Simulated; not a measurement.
# F12Sb2Ba, PBE: a self-consistent calculation at fixed positions

Program: an electronic-structure code (development build), plane waves with its own PAW datasets. The cell is strained, with displaced atoms. It was generated, and needn't be a real material.

## Input

Lengths are in Å, energies in eV and positions fractional. Keys for the starting density, mixing and convergence are left out.

```yaml
crystal:
  lattice:
    - [4.940618, 0.024082, 0.043601]
    - [-2.267401, 4.620226, -0.198581]
    - [-1.49829, -3.591815, 7.780932]
  atoms:
    - { symbol: F, position: [0.298961, 0.86033, 0.514027] }
    - { symbol: Sb, position: [0.892938, 0.613337, 0.401244] }
    - { symbol: Sb, position: [0.574643, 0.267923, 0.898509] }
    - { symbol: F, position: [0.165818, 0.994564, 0.762926] }
    - { symbol: F, position: [0.795916, 0.846541, 0.513607] }
    - { symbol: F, position: [0.465091, 0.486947, 0.02026] }
    - { symbol: F, position: [0.646003, 0.480167, 0.768603] }
    - { symbol: F, position: [0.662813, 0.002103, 0.769492] }
    - { symbol: F, position: [0.992053, 0.378147, 0.268415] }
    - { symbol: F, position: [0.489659, 0.353462, 0.267013] }
    - { symbol: F, position: [0.548619, 0.063103, 0.02265] }
    - { symbol: F, position: [0.959892, 0.842327, 0.276122] }
    - { symbol: F, position: [0.975587, 0.516688, 0.035112] }
    - { symbol: Ba, position: [0.981564, 0.992052, 0.996467] }
    - { symbol: F, position: [0.832482, 0.407896, 0.525836] }
kpoints:
  mp_grid: { grid: [4, 4, 3], shift: [0.0, 0.5, 0.0] }
magnetization:
  spin_polarized: false
scf:
  occupations: { method: fermi_dirac }
  lower_state_search: "off"
hamiltonian:
  pseudopotentials: { kind: paw }
  xc: pbe
basis:
  ecutwfc: 420
```

## Result

- Free energy: -28607.6320 eV per cell, -1907.1755 eV per atom (its zero depends on the PAW datasets)
- Energy extrapolated to zero smearing: -28607.6320 eV per cell
- Valence electrons: 124
- k-points at the start of the run: 24
- Spin: not polarised

Electrons near each atom are the smooth valence density's integral over a sphere (radii in Å: F 0.96, Sb 1.40, Ba 1.40). The spheres may overlap, only waves up to 11 Å⁻¹ are summed, and the values aren't ionic charges.

| Atom | Electrons |
|---|---|
| F 1 | 6.94 |
| Sb 2 | 17.85 |
| Sb 3 | 17.44 |
| F 4 | 6.92 |
| F 5 | 7.07 |
| F 6 | 7.03 |
| F 7 | 6.87 |
| F 8 | 6.93 |
| F 9 | 6.99 |
| F 10 | 6.94 |
| F 11 | 6.97 |
| F 12 | 6.87 |
| F 13 | 6.94 |
| Ba 14 | 7.71 |
| F 15 | 6.90 |

Long-wave Fourier components of the smooth valence density, as the integral over the cell of the density times exp(-iG·r), in electrons:

| h k l | d, Å | Re | Im |
|---|---|---|---|
| 0 0 1 | 7.650 | 7.06 | -0.76 |
| 0 1 -1 | 4.612 | -2.96 | -40.3 |
| 1 0 -1 | 4.368 | -16.6 | 15.5 |
| 1 -1 0 | 4.254 | -4.84 | -35.4 |
| 1 0 0 | 4.140 | 3.65 | 25.3 |
| 0 1 0 | 4.133 | -6.59 | -3.83 |
| 1 -1 1 | 3.870 | 3.59 | 1.34 |
| 0 0 2 | 3.825 | 10.9 | 18.4 |
| 0 1 -2 | 3.789 | -6.58 | 13.1 |
| 1 -1 -1 | 3.582 | 1.70 | 4.39 |
| 1 0 -2 | 3.521 | 9.29 | 4.70 |
| 1 0 1 | 3.187 | -20.7 | -21.0 |
| 0 1 1 | 3.097 | 6.45 | -5.17 |
| 1 -1 2 | 2.983 | 3.52 | 1.41 |

This state isn't known to be the ground state.
